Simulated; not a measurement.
# Cu2K2Te2C, r2SCAN with spin-orbit coupling: a self-consistent calculation at fixed positions

Program: an electronic-structure code (development build), plane waves with its own PAW datasets. The cell is a crystal's, with a point defect. It was generated, and needn't be a real material.

## Input

Lengths are in Å, energies in eV and positions fractional. Keys for the starting density, mixing and convergence are left out.

```yaml
crystal:
  lattice:
    - [2.210403, 3.92334, -0.033972]
    - [-2.172118, 3.901236, 0.08058]
    - [-0.255558, 0.060033, 9.773825]
  atoms:
    - { symbol: Cu, position: [0.335759, 0.325922, 0.74891] }
    - { symbol: Cu, position: [0.662578, 0.678976, 0.252907] }
    - { symbol: K, position: [0.000478, 0.997792, 0.000438] }
    - { symbol: K, position: [0.002843, 0.986504, 0.497435] }
    - { symbol: Te, position: [0.337934, 0.330199, 0.248813] }
    - { symbol: Te, position: [0.672016, 0.667764, 0.746034] }
    - { symbol: C, position: [0.281219, 0.382415, 0.06357] }
kpoints:
  mp_grid: { grid: [5, 5, 2], shift: [0.5, 0.5, 0.5] }
magnetization:
  noncollinear: true
  spin_orbit: true
scf:
  occupations: { method: fermi_dirac }
hamiltonian:
  pseudopotentials: { kind: paw_fr }
  xc: r2scan
basis:
  ecutwfc: 500
```

## Result

- Free energy: -30558.3125 eV per cell, -4365.4732 eV per atom (its zero depends on the PAW datasets)
- Energy extrapolated to zero smearing: -30558.2626 eV per cell
- Valence electrons: 92
- k-points at the start of the run: 25
- Spin: spinor wavefunctions, with every site's spin moment under 0.01 μB

Electrons near each atom are the smooth valence density's integral over a sphere (radii in Å: Cu 1.40, K 1.40, Te 1.40, C 1.06). The spheres may overlap, only waves up to 11 Å⁻¹ are summed, and the values aren't ionic charges.

| Atom | Electrons |
|---|---|
| Cu 1 | 18.47 |
| Cu 2 | 18.50 |
| K 3 | 7.96 |
| K 4 | 7.84 |
| Te 5 | 14.66 |
| Te 6 | 14.26 |
| C 7 | 3.75 |

Long-wave Fourier components of the smooth valence density, as its integral over the cell times exp(-iG·r), in electrons:

| h k l | d, Å | Re | Im |
|---|---|---|---|
| 0 0 1 | 9.763 | 2.88 | -1.47 |
| 0 0 2 | 4.882 | -43.2 | -2.56 |
| 1 1 0 | 3.912 | -18.3 | 3.37 |
| 1 0 0 | 3.837 | -16.2 | -2.63 |
| 0 1 0 | 3.804 | -15.3 | -1.10 |
| 1 1 1 | 3.647 | -7.90 | 2.67 |
| 1 0 -1 | 3.621 | -7.12 | -3.80 |
| 1 1 -1 | 3.616 | 5.97 | 2.24 |
| 0 1 1 | 3.608 | 6.82 | -2.63 |
| 1 0 1 | 3.524 | 6.95 | -2.20 |
| 0 1 -1 | 3.484 | -10.2 | -2.75 |
| 0 0 3 | 3.254 | 3.10 | -2.72 |
| 0 1 2 | 3.078 | 29.9 | 0.74 |
| 1 0 -2 | 3.077 | 36.9 | -2.61 |

A later search on this cell and these settings reached a state 30 meV per atom lower, so the state above isn't the ground state.
